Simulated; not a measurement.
# Al2La2Zn2Te6, PBE: a self-consistent calculation at fixed positions

Program: an electronic-structure code (development build), plane waves with its own PAW datasets. The cell is a known structure type with other elements put in, at an estimated volume. It was generated, and needn't be a real material.

## Input

Lengths are in Å, energies in eV and positions fractional. Keys for the starting density, mixing and convergence are left out.

```yaml
crystal:
  lattice:
    - [4.208185, 0.0, 0.0]
    - [2.104092, -7.708898, 0.0]
    - [0.0, 0.0, -11.211003]
  atoms:
    - { symbol: Al, position: [0.74199, 0.51602, 0.75] }
    - { symbol: Al, position: [0.25801, 0.48398, 0.25] }
    - { symbol: La, position: [0.0, 0.0, 0.0] }
    - { symbol: La, position: [0.0, 0.0, 0.5] }
    - { symbol: Zn, position: [0.45906, 0.08188, 0.75] }
    - { symbol: Zn, position: [0.54094, 0.91812, 0.25] }
    - { symbol: Te, position: [0.37257, 0.25486, 0.93407] }
    - { symbol: Te, position: [0.62743, 0.74514, 0.43407] }
    - { symbol: Te, position: [0.62743, 0.74514, 0.06593] }
    - { symbol: Te, position: [0.37257, 0.25486, 0.56593] }
    - { symbol: Te, position: [0.05849, 0.88302, 0.75] }
    - { symbol: Te, position: [0.94151, 0.11698, 0.25] }
kpoints:
  mp_grid: { grid: [5, 3, 2], shift: [0.0, 0.5, 0.0] }
magnetization:
  spin_polarized: false
scf:
  occupations: { method: gaussian, width: 0.017 }
  lower_state_search: "off"
hamiltonian:
  pseudopotentials: { kind: paw }
  xc: pbe
basis:
  ecutwfc: 420
```

## Result

- Free energy: -62097.6524 eV per cell, -5174.8044 eV per atom (its zero depends on the PAW datasets)
- Energy extrapolated to zero smearing: -62097.6524 eV per cell
- Valence electrons: 148
- k-points at the start of the run: 16
- Spin: not polarised

Electrons near each atom are the smooth valence density's integral over a sphere (radii in Å: Al 1.40, La 1.40, Zn 1.40, Te 1.40). The spheres may overlap, only waves up to 11 Å⁻¹ are summed, and the values aren't ionic charges.

| Atom | Electrons |
|---|---|
| Al 1 | 1.51 |
| Al 2 | 1.51 |
| La 3 | 8.42 |
| La 4 | 8.42 |
| Zn 5 | 11.58 |
| Zn 6 | 11.58 |
| Te 7 | 14.31 |
| Te 8 | 14.31 |
| Te 9 | 14.31 |
| Te 10 | 14.31 |
| Te 11 | 14.37 |
| Te 12 | 14.37 |

Long-wave Fourier components of the smooth valence density, as its integral over the cell times exp(-iG·r), in electrons:

| h k l | d, Å | Re | Im |
|---|---|---|---|
| 0 1 0 | 7.709 | 53.2 | 0.00 |
| 0 1 1 | 6.352 | 14.1 | 0.00 |
| 0 1 -1 | 6.352 | -14.1 | 0.00 |
| 0 0 2 | 5.606 | 0.76 | 0.00 |
| 0 1 2 | 4.534 | -20.7 | 0.00 |
| 0 1 -2 | 4.534 | -20.7 | 0.00 |
| 1 0 0 | 4.060 | -17.4 | 0.00 |
| 1 1 0 | 4.060 | -17.4 | 0.00 |
| 0 2 0 | 3.854 | -20.0 | 0.00 |
| 1 0 1 | 3.817 | 24.2 | 0.00 |
| 1 0 -1 | 3.817 | -24.2 | 0.00 |
| 1 1 1 | 3.817 | -24.2 | 0.00 |
| 1 1 -1 | 3.817 | 24.2 | 0.00 |
| 0 2 1 | 3.645 | -6.72 | 0.00 |

This state isn't known to be the ground state.
